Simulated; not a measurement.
# Ag2F6Rb2, r2SCAN: a self-consistent calculation at fixed positions

Program: an electronic-structure code (development build), plane waves with its own PAW datasets. The cell is strained, with displaced atoms. It was generated, and needn't be a real material.

## Input

Lengths are in Å, energies in eV and positions fractional. Keys for the starting density, mixing and convergence are left out.

```yaml
crystal:
  lattice:
    - [-3.108697, 3.156413, 4.210662]
    - [3.192951, -3.061185, 4.202425]
    - [3.234834, 3.187322, -4.139185]
  atoms:
    - { symbol: Ag, position: [0.490893, 0.971381, 0.494569] }
    - { symbol: Ag, position: [0.01039, 0.49149, 0.544174] }
    - { symbol: F, position: [0.756015, 0.21144, 0.482987] }
    - { symbol: F, position: [0.257988, 0.695074, 0.508899] }
    - { symbol: Rb, position: [0.245473, 0.239708, 0.993597] }
    - { symbol: Rb, position: [0.740288, 0.781131, 0.004227] }
    - { symbol: F, position: [0.777599, 0.237525, 0.967005] }
    - { symbol: F, position: [0.184322, 0.268039, 0.454914] }
    - { symbol: F, position: [0.268889, 0.805465, 0.034863] }
    - { symbol: F, position: [0.792515, 0.779419, 0.534118] }
kpoints:
  mp_grid: { grid: [4, 4, 4], shift: [0.5, 0.0, 0.0] }
magnetization:
  spin_polarized: false
scf:
  occupations: { method: fermi_dirac }
  lower_state_search: "off"
hamiltonian:
  pseudopotentials: { kind: paw }
  xc: r2scan
basis:
  ecutwfc: 500
```

## Result

- Free energy: -26624.2589 eV per cell, -2662.4259 eV per atom (its zero depends on the PAW datasets)
- Energy extrapolated to zero smearing: -26624.2252 eV per cell
- Valence electrons: 98
- k-points at the start of the run: 32
- Spin: not polarised

Electrons near each atom are the smooth valence density's integral over a sphere (radii in Å: Ag 1.40, F 0.96, Rb 1.40). The spheres may overlap, only waves up to 11 Å⁻¹ are summed, and the values aren't ionic charges.

| Atom | Electrons |
|---|---|
| Ag 1 | 17.91 |
| Ag 2 | 18.37 |
| F 3 | 6.71 |
| F 4 | 6.70 |
| Rb 5 | 7.45 |
| Rb 6 | 7.45 |
| F 7 | 6.67 |
| F 8 | 6.77 |
| F 9 | 6.70 |
| F 10 | 6.68 |

Long-wave Fourier components of the smooth valence density, as the integral over the cell of the density times exp(-iG·r), in electrons:

| h k l | d, Å | Re | Im |
|---|---|---|---|
| 0 1 0 | 5.153 | 4.15 | 1.28 |
| 1 0 0 | 5.117 | 4.36 | -1.63 |
| 1 0 -1 | 5.058 | 0.72 | -3.42 |
| 0 1 -1 | 5.009 | 4.86 | 2.62 |
| 0 0 1 | 4.603 | -30.7 | 2.97 |
| 1 -1 0 | 4.426 | -31.1 | 12.0 |
| 1 1 -1 | 4.205 | 30.1 | -0.29 |
| 1 -1 -1 | 3.212 | 23.9 | -5.14 |
| 1 -1 1 | 3.169 | 23.6 | -10.8 |
| 1 1 0 | 3.152 | -23.2 | -2.24 |
| 1 1 -2 | 3.060 | -21.7 | -7.57 |
| 2 0 -1 | 3.052 | -23.0 | -0.73 |
| 0 2 -1 | 3.045 | -22.9 | -2.57 |
| 0 1 1 | 2.775 | 2.17 | -5.62 |

This state isn't known to be the ground state.
